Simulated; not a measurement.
# N2Li8Hg2, r2SCAN: a self-consistent calculation at fixed positions

Program: an electronic-structure code (development build), plane waves with its own PAW datasets. The cell is a slab in vacuum. It was generated, and needn't be a real material.

## Input

Lengths are in Å, energies in eV and positions fractional. Keys for the starting density, mixing and convergence are left out.

```yaml
crystal:
  lattice:
    - [5.262789, 0.0, 0.0]
    - [2.363959, 6.02998, 0.0]
    - [0.0, 0.0, 15.559879]
  atoms:
    - { symbol: "N", position: [0.49874, 0.977194, 0.174174] }
    - { symbol: "N", position: [0.204137, 0.569111, 0.246463] }
    - { symbol: Li, position: [0.865665, 0.637886, 0.155183] }
    - { symbol: Li, position: [0.699054, 0.003573, 0.052147] }
    - { symbol: Li, position: [0.386046, 0.801038, 0.281665] }
    - { symbol: Li, position: [0.149619, 0.243054, 0.23707] }
    - { symbol: Li, position: [0.824075, 0.911108, 0.259981] }
    - { symbol: Li, position: [0.212961, 0.147294, 0.062521] }
    - { symbol: Li, position: [0.303573, 0.737543, 0.139512] }
    - { symbol: Li, position: [0.541584, 0.302466, 0.180832] }
    - { symbol: Hg, position: [0.119382, 0.773839, 0.019181] }
    - { symbol: Hg, position: [0.803838, 0.37648, 0.096981] }
kpoints:
  mp_grid: { grid: [4, 3, 1], shift: [0.5, 0.5, 0.0] }
magnetization:
  spin_polarized: false
scf:
  occupations: { method: fermi_dirac }
  lower_state_search: "off"
hamiltonian:
  pseudopotentials: { kind: paw }
  xc: r2scan
basis:
  ecutwfc: 500
```

## Result

- Free energy: -30063.2952 eV per cell, -2505.2746 eV per atom (its zero depends on the PAW datasets)
- Energy extrapolated to zero smearing: -30063.2282 eV per cell
- Valence electrons: 74
- k-points at the start of the run: 6
- Spin: not polarised

Electrons near each atom are the smooth valence density's integral over a sphere (radii in Å: N 1.02, Li 1.40, Hg 1.40). The spheres may overlap, only waves up to 11 Å⁻¹ are summed, and the values aren't ionic charges.

| Atom | Electrons |
|---|---|
| N 1 | 4.63 |
| N 2 | 4.53 |
| Li 3 | 3.62 |
| Li 4 | 3.04 |
| Li 5 | 2.73 |
| Li 6 | 2.73 |
| Li 7 | 2.72 |
| Li 8 | 3.07 |
| Li 9 | 3.59 |
| Li 10 | 3.51 |
| Hg 11 | 18.66 |
| Hg 12 | 18.79 |

Long-wave Fourier components of the smooth valence density, as its integral over the cell times exp(-iG·r), in electrons:

| h k l | d, Å | Re | Im |
|---|---|---|---|
| 0 0 1 | 15.560 | 47.7 | -41.0 |
| 0 0 2 | 7.780 | 9.55 | -36.0 |
| 0 1 0 | 6.030 | -5.50 | 8.93 |
| 0 1 1 | 5.622 | -3.88 | 11.4 |
| 0 1 -1 | 5.622 | -2.81 | 1.43 |
| 0 0 3 | 5.187 | 2.92 | -15.6 |
| 1 0 0 | 4.900 | 13.4 | -1.48 |
| 0 1 2 | 4.766 | -5.56 | 14.3 |
| 0 1 -2 | 4.766 | 7.74 | 0.57 |
| 1 1 0 | 4.743 | 13.9 | -0.13 |
| 1 0 1 | 4.673 | 15.7 | 0.25 |
| 1 0 -1 | 4.673 | 12.1 | 2.47 |
| 1 1 1 | 4.537 | 11.6 | -2.50 |
| 1 1 -1 | 4.537 | 17.5 | -0.16 |

This state isn't known to be the ground state.
